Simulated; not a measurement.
# Sn3Se, r2SCAN: a self-consistent calculation at fixed positions

Program: an electronic-structure code (development build), plane waves with its own PAW datasets. The cell is a known structure type with other elements put in, then strained and with its atoms displaced. It was generated, and needn't be a real material.

## Input

Lengths are in Å, energies in eV and positions fractional. Keys for the starting density, mixing and convergence are left out.

```yaml
crystal:
  lattice:
    - [4.565464, -0.166863, -0.083647]
    - [-0.166863, 4.693793, 0.039934]
    - [-0.083647, 0.039934, 4.923621]
  atoms:
    - { symbol: Sn, position: [0.003285, 0.510145, 0.5279] }
    - { symbol: Sn, position: [0.47215, 0.934483, 0.518384] }
    - { symbol: Sn, position: [0.466523, 0.583453, 0.982996] }
    - { symbol: Se, position: [0.983604, 0.081105, 0.002579] }
kpoints:
  mp_grid: { grid: [4, 4, 4], shift: [0.5, 0.5, 0.5] }
magnetization:
  spin_polarized: false
scf:
  occupations: { method: methfessel_paxton, width: 0.022 }
  lower_state_search: "off"
hamiltonian:
  pseudopotentials: { kind: paw }
  xc: r2scan
basis:
  ecutwfc: 500
```

## Result

- Free energy: -23592.9058 eV per cell, -5898.2264 eV per atom (its zero depends on the PAW datasets)
- Energy extrapolated to zero smearing: -23592.9058 eV per cell
- Valence electrons: 58
- k-points at the start of the run: 32
- Spin: not polarised

Electrons near each atom are the smooth valence density's integral over a sphere (radii in Å: Sn 1.40, Se 1.40). The spheres may overlap, only waves up to 11 Å⁻¹ are summed, and the values aren't ionic charges.

| Atom | Electrons |
|---|---|
| Sn 1 | 12.15 |
| Sn 2 | 12.19 |
| Sn 3 | 12.16 |
| Se 4 | 14.84 |

Long-wave Fourier components of the smooth valence density, as its integral over the cell times exp(-iG·r), in electrons:

| h k l | d, Å | Re | Im |
|---|---|---|---|
| 0 0 1 | 4.921 | 2.73 | 4.13 |
| 0 1 0 | 4.684 | 1.49 | 3.86 |
| 1 0 0 | 4.555 | 2.89 | -2.93 |
| 0 1 1 | 3.418 | 2.12 | -7.03 |
| 1 0 -1 | 3.401 | 2.53 | 1.64 |
| 1 -1 0 | 3.389 | -1.41 | 14.5 |
| 0 1 -1 | 3.368 | 4.32 | -3.80 |
| 1 0 1 | 3.287 | 3.37 | 0.50 |
| 1 1 0 | 3.155 | 2.96 | -11.1 |
| 1 -1 -1 | 2.840 | 30.0 | 11.5 |
| 1 -1 1 | 2.745 | 27.9 | 7.77 |
| 1 1 -1 | 2.673 | 28.8 | -1.44 |
| 1 1 1 | 2.639 | 29.5 | -4.15 |
| 0 0 2 | 2.460 | 28.7 | -2.74 |

This state isn't known to be the ground state.
